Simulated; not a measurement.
# Ca2Mn2F8O4, a composed functional: a self-consistent calculation at fixed positions

Program: an electronic-structure code (development build), plane waves with its own PAW datasets. The cell is a known structure type with other elements put in, at an estimated volume. It was generated, and needn't be a real material.

## Input

Lengths are in Å, energies in eV and positions fractional. Keys for the starting density, mixing and convergence are left out.

```yaml
crystal:
  lattice:
    - [4.88726209, 0.0, 0.0]
    - [-2.31202122, 6.32817361, 0.0]
    - [-0.58487854, -1.63120767, 6.68247074]
  atoms:
    - { symbol: Ca, position: [0.3562, 0.3876, 0.2225] }
    - { symbol: Ca, position: [0.6438, 0.6124, 0.7775] }
    - { symbol: Mn, position: [0.9945, 0.8281, 0.3384] }
    - { symbol: Mn, position: [0.0055, 0.1719, 0.6616] }
    - { symbol: F, position: [0.2315, 0.6851, 0.2942] }
    - { symbol: F, position: [0.7685, 0.3149, 0.7058] }
    - { symbol: F, position: [0.1998, 0.0205, 0.208] }
    - { symbol: F, position: [0.8002, 0.9795, 0.792] }
    - { symbol: F, position: [0.7342, 0.6746, 0.1146] }
    - { symbol: F, position: [0.2658, 0.3254, 0.8854] }
    - { symbol: F, position: [0.2343, 0.3701, 0.5394] }
    - { symbol: F, position: [0.7657, 0.6299, 0.4606] }
    - { symbol: O, position: [0.7835, 0.2524, 0.1499] }
    - { symbol: O, position: [0.2165, 0.7476, 0.8501] }
    - { symbol: O, position: [0.2202, 0.9948, 0.5884] }
    - { symbol: O, position: [0.7798, 0.0052, 0.4116] }
kpoints:
  mp_grid: { grid: [4, 3, 3], shift: [0.5, 0.5, 0.0] }
magnetization:
  spin_polarized: false
scf:
  occupations: { method: gaussian, width: 0.0401 }
  lower_state_search: "off"
hamiltonian:
  pseudopotentials: { kind: paw }
  xc: { exchange: r2scan, correlation: pbesol }
basis:
  ecutwfc: 500
```

## Result

- Free energy: -20233.7736 eV per cell, -1264.6109 eV per atom (its zero depends on the PAW datasets)
- Energy extrapolated to zero smearing: -20233.7591 eV per cell
- Valence electrons: 130
- k-points at the start of the run: 18
- Spin: not polarised

Electrons near each atom are the smooth valence density's integral over a sphere (radii in Å: Ca 1.40, Mn 1.40, F 0.96, O 0.95). The spheres may overlap, only waves up to 11 Å⁻¹ are summed, and the values aren't ionic charges.

| Atom | Electrons |
|---|---|
| Ca 1 | 8.45 |
| Ca 2 | 8.45 |
| Mn 3 | 16.64 |
| Mn 4 | 16.64 |
| F 5 | 6.77 |
| F 6 | 6.77 |
| F 7 | 6.75 |
| F 8 | 6.75 |
| F 9 | 6.80 |
| F 10 | 6.80 |
| F 11 | 6.80 |
| F 12 | 6.80 |
| O 13 | 5.26 |
| O 14 | 5.26 |
| O 15 | 5.54 |
| O 16 | 5.54 |

Long-wave Fourier components of the smooth valence density, as its integral over the cell times exp(-iG·r), in electrons:

| h k l | d, Å | Re | Im |
|---|---|---|---|
| 0 0 1 | 6.683 | -17.3 | 0.00 |
| 0 1 0 | 6.148 | 3.91 | 0.00 |
| 0 1 -1 | 5.177 | -28.5 | 0.00 |
| 1 0 0 | 4.529 | 24.9 | 0.00 |
| 1 -1 0 | 4.527 | 31.0 | 0.00 |
| 1 0 -1 | 4.071 | -7.16 | 0.00 |
| 0 1 1 | 4.069 | 11.1 | 0.00 |
| 1 -1 1 | 3.767 | -25.3 | 0.00 |
| 1 -1 -1 | 3.729 | 14.0 | 0.00 |
| 1 0 1 | 3.493 | -22.6 | 0.00 |
| 0 0 2 | 3.341 | -27.7 | 0.00 |
| 0 1 -2 | 3.280 | 23.0 | 0.00 |
| 1 1 0 | 3.137 | 12.9 | 0.00 |
| 1 1 -1 | 3.136 | -21.2 | 0.00 |

This state isn't known to be the ground state.
